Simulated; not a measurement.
# Cr4O6, RPBE: a self-consistent calculation at fixed positions

Program: an electronic-structure code (development build), plane waves with its own PAW datasets. The cell is strained, with displaced atoms. It was generated, and needn't be a real material.

## Input

Lengths are in Å, energies in eV and positions fractional. Keys for the starting density, mixing and convergence are left out.

```yaml
crystal:
  lattice:
    - [5.27266053, -0.1344456, -0.11952964]
    - [2.91413866, 4.26342731, -0.06796719]
    - [2.89294975, 1.50558732, 4.08747338]
  atoms:
    - { symbol: Cr, position: [0.10169865, 0.10891326, 0.09688499] }
    - { symbol: Cr, position: [0.40653378, 0.3941755, 0.39810684] }
    - { symbol: Cr, position: [0.90141154, 0.91318759, 0.89106982] }
    - { symbol: Cr, position: [0.5859451, 0.60561917, 0.60606183] }
    - { symbol: O, position: [0.70018624, 0.78873925, 0.24454104] }
    - { symbol: O, position: [0.24700256, 0.70171347, 0.78961179] }
    - { symbol: O, position: [0.81298923, 0.25022534, 0.69574893] }
    - { symbol: O, position: [0.3044885, 0.18200648, 0.75969617] }
    - { symbol: O, position: [0.73511134, 0.31082133, 0.20096834] }
    - { symbol: O, position: [0.19686353, 0.75022332, 0.29458267] }
kpoints:
  mp_grid: { grid: [4, 5, 4], shift: [0.5, 0.0, 0.0] }
magnetization:
  spin_polarized: false
scf:
  occupations: { method: methfessel_paxton, width: 0.0281 }
  lower_state_search: "off"
hamiltonian:
  pseudopotentials: { kind: paw }
  xc: rpbe
basis:
  ecutwfc: 420
```

## Result

- Free energy: -16920.7229 eV per cell, -1692.0723 eV per atom (its zero depends on the PAW datasets)
- Energy extrapolated to zero smearing: -16920.7229 eV per cell
- Valence electrons: 92
- k-points at the start of the run: 40
- Spin: not polarised

Electrons near each atom are the smooth valence density's integral over a sphere (radii in Å: Cr 1.40, O 0.95). The spheres may overlap, only waves up to 11 Å⁻¹ are summed, and the values aren't ionic charges.

| Atom | Electrons |
|---|---|
| Cr 1 | 18.24 |
| Cr 2 | 18.46 |
| Cr 3 | 18.65 |
| Cr 4 | 18.35 |
| O 5 | 6.30 |
| O 6 | 6.52 |
| O 7 | 6.59 |
| O 8 | 6.41 |
| O 9 | 6.47 |
| O 10 | 6.42 |

Long-wave Fourier components of the smooth valence density, as its integral over the cell times exp(-iG·r), in electrons:

| h k l | d, Å | Re | Im |
|---|---|---|---|
| 1 1 1 | 4.342 | -0.32 | 0.34 |
| 1 0 0 | 4.178 | -0.85 | -0.70 |
| 0 0 1 | 4.153 | 0.24 | 0.85 |
| 0 1 0 | 4.055 | 0.54 | -0.78 |
| 1 1 0 | 3.640 | 22.6 | -1.24 |
| 0 1 1 | 3.611 | 20.6 | 0.84 |
| 1 0 1 | 3.604 | 22.0 | 0.80 |
| 2 1 1 | 2.636 | -33.8 | 0.94 |
| 1 1 2 | 2.612 | -35.4 | -0.39 |
| 1 2 1 | 2.575 | -34.3 | 0.03 |
| 1 0 -1 | 2.552 | 24.6 | -0.78 |
| 1 -1 0 | 2.494 | 24.8 | 0.21 |
| 0 1 -1 | 2.493 | 24.8 | -2.51 |
| 2 2 1 | 2.242 | 0.87 | 2.11 |

This state isn't known to be the ground state.
